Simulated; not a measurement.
# V2F6, BLYP with spin-orbit coupling: a self-consistent calculation at fixed positions

Program: an electronic-structure code (development build), plane waves with its own PAW datasets. The cell is a known structure type with other elements put in, at an estimated volume. It was generated, and needn't be a real material.

## Input

Lengths are in Å, energies in eV and positions fractional. Keys for the starting density, mixing and convergence are left out.

```yaml
crystal:
  lattice:
    - [0.0, -2.831826, 4.158599]
    - [2.3103, -1.637594, -4.158599]
    - [3.168032, 1.637594, 4.158599]
  atoms:
    - { symbol: V, position: [0.0, 0.0, 0.0], spin: 2, spin_axis: [0.0, -0.56285, 0.82656] }
    - { symbol: V, position: [0.5, 0.5, 0.5], spin: 2, spin_axis: [0.0, -0.56285, 0.82656] }
    - { symbol: F, position: [0.4, 0.9, 0.75] }
    - { symbol: F, position: [0.1, 0.25, 0.75] }
    - { symbol: F, position: [0.75, 0.6, 0.75] }
    - { symbol: F, position: [0.6, 0.1, 0.25] }
    - { symbol: F, position: [0.9, 0.75, 0.25] }
    - { symbol: F, position: [0.25, 0.4, 0.25] }
kpoints:
  mp_grid: { grid: [4, 4, 4], shift: [0.0, 0.0, 0.0] }
magnetization:
  noncollinear: true
  spin_orbit: true
scf:
  occupations: { method: fermi_dirac }
hamiltonian:
  pseudopotentials: { kind: paw_fr }
  xc: blyp
basis:
  ecutwfc: 420
```

## Result

- Free energy: -10710.2061 eV per cell, -1338.7758 eV per atom (its zero depends on the PAW datasets)
- Energy extrapolated to zero smearing: -10710.1023 eV per cell
- Valence electrons: 68
- k-points at the start of the run: 36
- Spin: spinor wavefunctions
- Total spin moment of the cell: about (0.0, -2.2, 3.3) μB

Electrons near each atom are the smooth valence density's integral over a sphere (radii in Å: V 1.40, F 0.96). The spheres may overlap, only waves up to 11 Å⁻¹ are summed, and the values aren't ionic charges. The spin moments are the program's own, under a smooth weight round each atom that overlaps its neighbours', so an atom can show some of a neighbour's spin and they needn't add up to the total.

| Atom | Electrons | Spin moment (x, y, z), μB |
|---|---|---|
| V 1 | 12.36 | 0.00, -0.97, 1.43 |
| V 2 | 12.36 | 0.00, -0.97, 1.43 |
| F 3 | 6.71 | 0.00, -0.09, 0.14 |
| F 4 | 6.71 | 0.00, -0.09, 0.14 |
| F 5 | 6.71 | 0.00, -0.09, 0.14 |
| F 6 | 6.71 | 0.00, -0.09, 0.14 |
| F 7 | 6.71 | 0.00, -0.09, 0.14 |
| F 8 | 6.71 | 0.00, -0.09, 0.14 |

Long-wave Fourier components of the smooth valence density, as its integral over the cell times exp(-iG·r), in electrons:

| h k l | d, Å | Re | Im |
|---|---|---|---|
| 1 0 1 | 3.694 | 20.5 | 0.00 |
| 1 -1 0 | 3.694 | 20.5 | 0.00 |
| 0 1 -1 | 3.694 | 20.5 | 0.00 |
| 1 0 -1 | 2.721 | 13.5 | 0.00 |
| 0 1 1 | 2.721 | 13.5 | 0.00 |
| 1 -1 2 | 2.721 | 13.5 | 0.00 |
| 1 1 0 | 2.516 | -0.15 | 0.00 |
| 2 -1 1 | 2.516 | -0.15 | 0.00 |
| 1 -2 1 | 2.516 | -0.15 | 0.00 |
| 0 0 2 | 2.322 | -14.1 | 0.00 |
| 2 -1 0 | 2.212 | 22.7 | 0.00 |
| 1 1 -1 | 2.212 | -22.7 | 0.00 |
| 1 1 1 | 2.212 | 22.7 | 0.00 |
| 1 -2 0 | 2.212 | -22.7 | 0.00 |

This state isn't known to be the ground state.
